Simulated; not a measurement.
# Na11Cl12, r2SCAN: a self-consistent calculation at fixed positions

Program: an electronic-structure code (development build), plane waves with its own PAW datasets. The cell is a crystal's, with a point defect. It was generated, and needn't be a real material.

## Input

Lengths are in Å, energies in eV and positions fractional. Keys for the starting density, mixing and convergence are left out.

```yaml
crystal:
  lattice:
    - [0.0, 5.66132478, 5.66132478]
    - [5.66132478, 0.0, 5.66132478]
    - [8.49198718, 8.49198718, 0.0]
  atoms:
    - { symbol: Na, position: [0.0, 0.0, 0.333333333] }
    - { symbol: Na, position: [0.0, 0.0, 0.666666667] }
    - { symbol: Na, position: [0.0, 0.5, 0.0] }
    - { symbol: Na, position: [0.0, 0.5, 0.333333333] }
    - { symbol: Na, position: [0.0, 0.5, 0.666666667] }
    - { symbol: Na, position: [0.5, 0.0, 0.0] }
    - { symbol: Na, position: [0.5, 0.0, 0.333333333] }
    - { symbol: Na, position: [0.5, 0.0, 0.666666667] }
    - { symbol: Na, position: [0.5, 0.5, 0.0] }
    - { symbol: Na, position: [0.5, 0.5, 0.333333333] }
    - { symbol: Na, position: [0.5, 0.5, 0.666666667] }
    - { symbol: Cl, position: [0.25, 0.25, 0.166666667] }
    - { symbol: Cl, position: [0.25, 0.25, 0.5] }
    - { symbol: Cl, position: [0.258264632, 0.258264632, 0.827823579], spin: 0.1667 }
    - { symbol: Cl, position: [0.258264632, 0.741735368, 0.172176421], spin: 0.1667 }
    - { symbol: Cl, position: [0.25, 0.75, 0.5] }
    - { symbol: Cl, position: [0.258264632, 0.741735368, 0.827823579], spin: 0.1667 }
    - { symbol: Cl, position: [0.741735368, 0.258264632, 0.172176421], spin: 0.1667 }
    - { symbol: Cl, position: [0.75, 0.25, 0.5] }
    - { symbol: Cl, position: [0.741735368, 0.258264632, 0.827823579], spin: 0.1667 }
    - { symbol: Cl, position: [0.741735368, 0.741735368, 0.172176421], spin: 0.1667 }
    - { symbol: Cl, position: [0.75, 0.75, 0.5] }
    - { symbol: Cl, position: [0.75, 0.75, 0.833333333] }
kpoints:
  mp_grid: { grid: [3, 3, 2], shift: [0.5, 0.5, 0.5] }
magnetization:
  spin_polarized: true
scf:
  occupations: { method: gaussian, width: 0.058 }
hamiltonian:
  pseudopotentials: { kind: paw }
  xc: r2scan
basis:
  ecutwfc: 500
```

## Result

- Free energy: -29421.7407 eV per cell, -1279.2061 eV per atom (its zero depends on the PAW datasets)
- Energy extrapolated to zero smearing: -29421.7250 eV per cell
- Valence electrons: 183
- k-points at the start of the run: 6
- Spin: collinear
- Total spin moment of the cell: about 1.0 μB

Electrons near each atom are the smooth valence density's integral over a sphere (radii in Å: Na 1.40, Cl 1.28). The spheres may overlap, only waves up to 11 Å⁻¹ are summed, and the values aren't ionic charges. The spin moments are the program's own, from other spheres that don't overlap.

| Atom | Electrons | Spin moment, μB |
|---|---|---|
| Na 1 | 8.24 | 0.00 |
| Na 2 | 8.24 | 0.00 |
| Na 3 | 8.23 | 0.00 |
| Na 4 | 8.24 | 0.00 |
| Na 5 | 8.24 | 0.00 |
| Na 6 | 8.23 | 0.00 |
| Na 7 | 8.24 | 0.00 |
| Na 8 | 8.24 | 0.00 |
| Na 9 | 8.23 | 0.00 |
| Na 10 | 8.28 | 0.00 |
| Na 11 | 8.28 | 0.00 |
| Cl 12 | 6.25 | 0.02 |
| Cl 13 | 6.25 | 0.02 |
| Cl 14 | 6.20 | 0.12 |
| Cl 15 | 6.20 | 0.13 |
| Cl 16 | 6.25 | 0.02 |
| Cl 17 | 6.20 | 0.13 |
| Cl 18 | 6.20 | 0.13 |
| Cl 19 | 6.25 | 0.02 |
| Cl 20 | 6.20 | 0.13 |
| Cl 21 | 6.20 | 0.12 |
| Cl 22 | 6.25 | 0.02 |
| Cl 23 | 6.25 | 0.02 |

Long-wave Fourier components of the smooth valence density, as its integral over the cell times exp(-iG·r), in electrons:

| h k l | d, Å | Re | Im |
|---|---|---|---|
| 0 0 1 | 9.806 | -9.75 | 0.00 |
| 1 1 1 | 6.934 | -9.70 | 0.00 |
| 1 0 1 | 6.537 | -8.82 | 0.00 |
| 0 1 1 | 6.537 | -8.82 | 0.00 |
| 0 1 0 | 6.537 | -10.1 | 0.00 |
| 1 0 0 | 6.537 | -10.1 | 0.00 |
| 1 1 2 | 5.661 | -9.65 | 0.00 |
| 1 1 0 | 5.661 | -7.83 | 0.00 |
| 0 0 2 | 4.903 | -9.60 | 0.00 |
| 1 0 2 | 4.756 | -7.06 | 0.00 |
| 0 1 2 | 4.756 | -7.06 | 0.00 |
| 0 1 -1 | 4.756 | -8.55 | 0.00 |
| 1 0 -1 | 4.756 | -8.55 | 0.00 |
| 1 1 3 | 4.003 | -7.10 | 0.00 |

This state isn't known to be the ground state.
